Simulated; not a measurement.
# Bi2O4Br2Sr2, a composed functional: a self-consistent calculation at fixed positions

Program: an electronic-structure code (development build), plane waves with its own PAW datasets. The cell is strained, with displaced atoms. It was generated, and needn't be a real material.

## Input

Lengths are in Å, energies in eV and positions fractional. Keys for the starting density, mixing and convergence are left out.

```yaml
crystal:
  lattice:
    - [5.571084, -0.05614, -0.007825]
    - [2.847958, -6.23915, 0.03747]
    - [0.00766, 0.036438, -5.423171]
  atoms:
    - { symbol: Bi, position: [0.03312, 0.855858, 0.768012] }
    - { symbol: Bi, position: [0.917747, 0.175818, 0.252114] }
    - { symbol: O, position: [0.262331, 0.962106, 0.029841] }
    - { symbol: O, position: [0.736512, 0.003489, 0.519018] }
    - { symbol: O, position: [0.792547, 0.967431, 0.030528] }
    - { symbol: O, position: [0.243802, 0.02503, 0.502986] }
    - { symbol: Br, position: [0.720192, 0.494056, 0.732124] }
    - { symbol: Br, position: [0.251014, 0.495889, 0.25373] }
    - { symbol: Sr, position: [0.375326, 0.233142, 0.715861] }
    - { symbol: Sr, position: [0.610588, 0.775039, 0.29102] }
kpoints:
  mp_grid: { grid: [4, 3, 4], shift: [0.0, 0.0, 0.0] }
magnetization:
  spin_polarized: false
scf:
  occupations: { method: fermi_dirac }
  lower_state_search: "off"
hamiltonian:
  pseudopotentials: { kind: paw }
  xc:
    exchange: { pbe: { weight: 1.0, kappa: 0.776, mu: 0.2336 } }
    correlation: { pbe: { weight: 1.0, beta: 0.0743 } }
basis:
  ecutwfc: 420
```

## Result

- Free energy: -39783.2860 eV per cell, -3978.3286 eV per atom (its zero depends on the PAW datasets)
- Energy extrapolated to zero smearing: -39783.2860 eV per cell
- Valence electrons: 88
- k-points at the start of the run: 26
- Spin: not polarised

Electrons near each atom are the smooth valence density's integral over a sphere (radii in Å: Bi 1.40, O 0.95, Br 1.40, Sr 1.40). The spheres may overlap, only waves up to 11 Å⁻¹ are summed, and the values aren't ionic charges.

| Atom | Electrons |
|---|---|
| Bi 1 | 13.26 |
| Bi 2 | 12.83 |
| O 3 | 5.68 |
| O 4 | 5.78 |
| O 5 | 5.84 |
| O 6 | 5.72 |
| Br 7 | 6.16 |
| Br 8 | 6.15 |
| Sr 9 | 8.27 |
| Sr 10 | 8.25 |

Long-wave Fourier components of the smooth valence density, as the integral over the cell of the density times exp(-iG·r), in electrons:

| h k l | d, Å | Re | Im |
|---|---|---|---|
| 0 1 0 | 6.210 | 26.4 | -0.19 |
| 0 0 1 | 5.423 | -3.27 | -1.37 |
| 1 1 0 | 5.121 | 8.53 | 1.00 |
| 1 0 0 | 5.045 | 10.2 | 2.37 |
| 0 1 -1 | 4.112 | 4.95 | 3.83 |
| 0 1 1 | 4.058 | -3.89 | 4.14 |
| 1 1 -1 | 3.728 | 16.0 | 1.45 |
| 1 1 1 | 3.718 | -6.58 | 1.23 |
| 1 0 1 | 3.709 | 10.1 | -0.48 |
| 1 0 -1 | 3.679 | -1.86 | -1.19 |
| 1 2 0 | 3.355 | 3.06 | 0.44 |
| 1 -1 0 | 3.291 | 10.7 | 0.94 |
| 0 2 0 | 3.105 | 7.22 | 4.65 |
| 1 2 -1 | 2.865 | 29.1 | 1.36 |

This state isn't known to be the ground state.
